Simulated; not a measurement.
# Sn2Au2Sr2, PBE: a self-consistent calculation at fixed positions

Program: an electronic-structure code (development build), plane waves with its own PAW datasets. The cell is a known structure type with other elements put in, then strained and with its atoms displaced. It was generated, and needn't be a real material.

## Input

Lengths are in Å, energies in eV and positions fractional. Keys for the starting density, mixing and convergence are left out.

```yaml
crystal:
  lattice:
    - [2.332849, 4.203071, 0.049535]
    - [-2.246093, 4.152982, 0.093716]
    - [-0.07322, 0.137067, 7.644437]
  atoms:
    - { symbol: Sn, position: [0.367093, 0.343843, 0.828959] }
    - { symbol: Sn, position: [0.742718, 0.608653, 0.310281] }
    - { symbol: Au, position: [0.356417, 0.296652, 0.257779] }
    - { symbol: Au, position: [0.637641, 0.698961, 0.727442] }
    - { symbol: Sr, position: [0.928444, 0.061096, 0.078878] }
    - { symbol: Sr, position: [0.982886, 0.037335, 0.509295] }
kpoints:
  mp_grid: { grid: [5, 5, 3], shift: [0.0, 0.5, 0.0] }
magnetization:
  spin_polarized: false
scf:
  occupations: { method: fermi_dirac }
  lower_state_search: "off"
hamiltonian:
  pseudopotentials: { kind: paw }
  xc: pbe
basis:
  ecutwfc: 420
```

## Result

- Free energy: -45436.8947 eV per cell, -7572.8158 eV per atom (its zero depends on the PAW datasets)
- Energy extrapolated to zero smearing: -45436.8431 eV per cell
- Valence electrons: 86
- k-points at the start of the run: 38
- Spin: not polarised

Electrons near each atom are the smooth valence density's integral over a sphere (radii in Å: Sn 1.40, Au 1.40, Sr 1.40). The spheres may overlap, only waves up to 11 Å⁻¹ are summed, and the values aren't ionic charges.

| Atom | Electrons |
|---|---|
| Sn 1 | 12.30 |
| Sn 2 | 12.58 |
| Au 3 | 18.06 |
| Au 4 | 17.88 |
| Sr 5 | 8.27 |
| Sr 6 | 8.22 |

Long-wave Fourier components of the smooth valence density, as its integral over the cell times exp(-iG·r), in electrons:

| h k l | d, Å | Re | Im |
|---|---|---|---|
| 0 0 1 | 7.640 | -3.02 | -4.37 |
| 1 1 0 | 4.175 | -11.9 | 0.76 |
| 1 0 0 | 4.051 | -13.8 | 5.71 |
| 0 1 0 | 3.978 | -10.3 | -5.86 |
| 0 0 2 | 3.820 | -30.6 | 6.67 |
| 1 1 1 | 3.720 | 9.53 | 11.1 |
| 1 1 -1 | 3.611 | -5.94 | 7.66 |
| 1 0 -1 | 3.580 | 2.37 | 1.30 |
| 1 0 1 | 3.579 | -7.01 | -13.7 |
| 0 1 1 | 3.578 | -13.9 | -7.87 |
| 0 1 -1 | 3.480 | 14.0 | -7.18 |
| 1 1 2 | 2.869 | 17.6 | -7.83 |
| 0 1 2 | 2.803 | 23.9 | -12.2 |
| 1 0 -2 | 2.780 | 18.5 | 6.36 |

This state isn't known to be the ground state.
